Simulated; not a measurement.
# Ca6As6, r2SCAN: a self-consistent calculation at fixed positions

Program: an electronic-structure code (development build), plane waves with its own PAW datasets. The cell is strained, with displaced atoms. It was generated, and needn't be a real material.

## Input

Lengths are in Å, energies in eV and positions fractional. Keys for the starting density, mixing and convergence are left out.

```yaml
crystal:
  lattice:
    - [7.988226, -0.087477, 0.200551]
    - [-4.069871, 6.877183, 0.062555]
    - [0.151115, 0.141673, 6.035735]
  atoms:
    - { symbol: Ca, position: [0.611446, 0.989572, 0.513019] }
    - { symbol: Ca, position: [0.322819, 0.340126, 0.532437] }
    - { symbol: Ca, position: [0.04166, 0.689307, 0.479918] }
    - { symbol: As, position: [0.038781, 0.037165, 0.338831] }
    - { symbol: As, position: [0.988568, 0.978865, 0.758168] }
    - { symbol: As, position: [0.352665, 0.719199, 0.230918] }
    - { symbol: As, position: [0.332773, 0.616121, 0.780227] }
    - { symbol: As, position: [0.610636, 0.333683, 0.241035] }
    - { symbol: As, position: [0.645358, 0.316214, 0.832373] }
    - { symbol: Ca, position: [0.319576, 0.015179, 0.992133] }
    - { symbol: Ca, position: [0.711713, 0.706834, 0.967654] }
    - { symbol: Ca, position: [0.987807, 0.315054, 0.021892] }
kpoints:
  mp_grid: { grid: [3, 3, 3], shift: [0.0, 0.5, 0.0] }
magnetization:
  spin_polarized: false
scf:
  occupations: { method: fermi_dirac, width: 0.0462 }
  lower_state_search: "off"
hamiltonian:
  pseudopotentials: { kind: paw }
  xc: r2scan
basis:
  ecutwfc: 500
```

## Result

- Free energy: -40129.8099 eV per cell, -3344.1508 eV per atom (its zero depends on the PAW datasets)
- Energy extrapolated to zero smearing: -40129.8098 eV per cell
- Valence electrons: 150
- k-points at the start of the run: 14
- Spin: not polarised

Electrons near each atom are the smooth valence density's integral over a sphere (radii in Å: Ca 1.40, As 1.40). The spheres may overlap, only waves up to 11 Å⁻¹ are summed, and the values aren't ionic charges.

| Atom | Electrons |
|---|---|
| Ca 1 | 8.39 |
| Ca 2 | 8.56 |
| Ca 3 | 8.41 |
| As 4 | 14.15 |
| As 5 | 14.28 |
| As 6 | 14.08 |
| As 7 | 14.09 |
| As 8 | 14.12 |
| As 9 | 14.19 |
| Ca 10 | 8.56 |
| Ca 11 | 8.56 |
| Ca 12 | 8.38 |

Long-wave Fourier components of the smooth valence density, as the integral over the cell of the density times exp(-iG·r), in electrons:

| h k l | d, Å | Re | Im |
|---|---|---|---|
| 1 -1 0 | 6.961 | 5.56 | -3.78 |
| 0 1 0 | 6.826 | 5.23 | -2.37 |
| 1 0 0 | 6.818 | -6.32 | -8.76 |
| 0 0 1 | 6.025 | 5.19 | 2.35 |
| 1 0 1 | 4.674 | -11.8 | 11.4 |
| 0 1 1 | 4.629 | -10.1 | -5.63 |
| 1 -1 1 | 4.601 | -11.7 | 4.55 |
| 1 -1 -1 | 4.511 | -1.78 | -11.4 |
| 0 1 -1 | 4.413 | -7.58 | -0.78 |
| 1 0 -1 | 4.371 | -4.22 | 5.17 |
| 1 -2 0 | 3.994 | 45.5 | 0.27 |
| 2 -1 0 | 3.990 | 50.2 | 3.99 |
| 1 1 0 | 3.913 | 44.7 | 3.40 |
| 2 -2 0 | 3.481 | -3.06 | -4.60 |

This state isn't known to be the ground state.
